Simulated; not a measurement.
# Bi2Al2S4Mg, a composed functional: a self-consistent calculation at fixed positions

Program: an electronic-structure code (development build), plane waves with its own PAW datasets. The cell is a crystal's, with a point defect. It was generated, and needn't be a real material.

## Input

Lengths are in Å, energies in eV and positions fractional. Keys for the starting density, mixing and convergence are left out.

```yaml
crystal:
  lattice:
    - [-0.095104, 5.813242, 0.009366]
    - [5.814517, -0.095104, -0.101815]
    - [2.959391, 2.849898, -5.966982]
  atoms:
    - { symbol: Bi, position: [0.005315, 0.021651, 0.998109] }
    - { symbol: Bi, position: [0.76604, 0.262246, 0.479352] }
    - { symbol: Al, position: [0.496758, 0.47217, 0.003964] }
    - { symbol: Al, position: [0.271776, 0.750942, 0.496076] }
    - { symbol: S, position: [0.36129, 0.380593, 0.760945] }
    - { symbol: S, position: [0.615471, 0.13517, 0.23542] }
    - { symbol: S, position: [0.870841, 0.856664, 0.764749] }
    - { symbol: S, position: [0.132544, 0.622278, 0.278814] }
    - { symbol: Mg, position: [0.670247, 0.744028, 0.520615] }
kpoints:
  mp_grid: { grid: [4, 4, 3], shift: [0.0, 0.5, 0.0] }
magnetization:
  spin_polarized: false
scf:
  occupations: { method: fermi_dirac }
  lower_state_search: "off"
hamiltonian:
  pseudopotentials: { kind: paw }
  xc: { exchange: b88, correlation: lda }
basis:
  ecutwfc: 420
```

## Result

- Free energy: -31807.8596 eV per cell, -3534.2066 eV per atom (its zero depends on the PAW datasets)
- Energy extrapolated to zero smearing: -31807.7819 eV per cell
- Valence electrons: 70
- k-points at the start of the run: 24
- Spin: not polarised

Electrons near each atom are the smooth valence density's integral over a sphere (radii in Å: Bi 1.40, Al 1.40, S 1.32, Mg 1.40). The spheres may overlap, only waves up to 11 Å⁻¹ are summed, and the values aren't ionic charges.

| Atom | Electrons |
|---|---|
| Bi 1 | 13.02 |
| Bi 2 | 13.02 |
| Al 3 | 2.07 |
| Al 4 | 2.18 |
| S 5 | 5.69 |
| S 6 | 5.62 |
| S 7 | 5.42 |
| S 8 | 5.51 |
| Mg 9 | 9.41 |

Long-wave Fourier components of the smooth valence density, as its integral over the cell times exp(-iG·r), in electrons:

| h k l | d, Å | Re | Im |
|---|---|---|---|
| 0 0 1 | 5.918 | -8.35 | -0.35 |
| 0 1 1 | 5.287 | 8.76 | -1.27 |
| 1 0 0 | 5.221 | 6.67 | 16.6 |
| 1 0 1 | 5.211 | 12.8 | -16.8 |
| 0 1 0 | 5.146 | 7.95 | -3.04 |
| 1 -1 0 | 4.177 | 7.16 | 4.86 |
| 1 1 1 | 4.043 | 7.02 | 1.87 |
| 1 -1 -1 | 3.456 | 14.4 | -18.0 |
| 1 1 2 | 3.373 | 10.8 | -15.1 |
| 1 -1 1 | 3.371 | 12.5 | 11.7 |
| 0 1 2 | 3.317 | 10.2 | -2.94 |
| 1 1 0 | 3.304 | 11.7 | 5.57 |
| 1 0 -1 | 3.268 | 10.1 | -13.8 |
| 1 0 2 | 3.261 | 5.94 | 16.5 |

This state isn't known to be the ground state.
